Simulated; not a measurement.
# LaS2Rb, r2SCAN: a self-consistent calculation at fixed positions

Program: an electronic-structure code (development build), plane waves with its own PAW datasets. The cell matches entry 4030785 of the Crystallography Open Database, at 1.026 times its volume per atom.

## Input

Lengths are in Å, energies in eV and positions fractional. Keys for the starting density, mixing and convergence are left out.

```yaml
crystal:
  lattice:
    - [4.332721, 0.0, 0.0]
    - [-2.16636, 3.752251, 0.0]
    - [-2.16636, 1.25075, 7.708662]
  atoms:
    - { symbol: La, position: [0.5, 0.5, 0.5] }
    - { symbol: S, position: [0.2337, 0.7663, 0.7011] }
    - { symbol: S, position: [0.7663, 0.2337, 0.2989] }
    - { symbol: Rb, position: [0.0, 0.0, 0.0] }
kpoints:
  mp_grid: { grid: [5, 5, 3], shift: [0.0, 0.0, 0.0] }
magnetization:
  spin_polarized: false
scf:
  occupations: { method: gaussian, width: 0.0157 }
  lower_state_search: "off"
hamiltonian:
  pseudopotentials: { kind: paw }
  xc: r2scan
basis:
  ecutwfc: 500
```

## Result

- Free energy: -11363.0313 eV per cell, -2840.7578 eV per atom (its zero depends on the PAW datasets)
- Energy extrapolated to zero smearing: -11363.0313 eV per cell
- Valence electrons: 32
- k-points at the start of the run: 24
- Spin: not polarised

Electrons near each atom are the smooth valence density's integral over a sphere (radii in Å: La 1.40, S 1.32, Rb 1.40). The spheres may overlap, only waves up to 11 Å⁻¹ are summed, and the values aren't ionic charges.

| Atom | Electrons |
|---|---|
| La 1 | 8.10 |
| S 2 | 5.36 |
| S 3 | 5.36 |
| Rb 4 | 7.47 |

Long-wave Fourier components of the smooth valence density, as its integral over the cell times exp(-iG·r), in electrons:

| h k l | d, Å | Re | Im |
|---|---|---|---|
| 0 0 1 | 7.709 | -4.65 | 0.00 |
| 0 0 2 | 3.854 | 4.79 | 0.00 |
| 1 0 0 | 3.704 | 0.69 | 0.00 |
| 1 -1 -1 | 3.704 | 0.69 | 0.00 |
| 0 1 0 | 3.704 | 0.69 | 0.00 |
| 1 0 -1 | 3.569 | 3.33 | 0.00 |
| 1 -1 0 | 3.569 | 3.33 | 0.00 |
| 0 1 1 | 3.569 | 3.33 | 0.00 |
| 0 1 -1 | 3.147 | 14.1 | 0.00 |
| 1 -1 -2 | 3.147 | 14.1 | 0.00 |
| 1 0 1 | 3.147 | 14.1 | 0.00 |
| 0 1 2 | 2.914 | 2.73 | 0.00 |
| 1 0 -2 | 2.914 | 2.73 | 0.00 |
| 1 -1 1 | 2.914 | 2.73 | 0.00 |

This state isn't known to be the ground state.
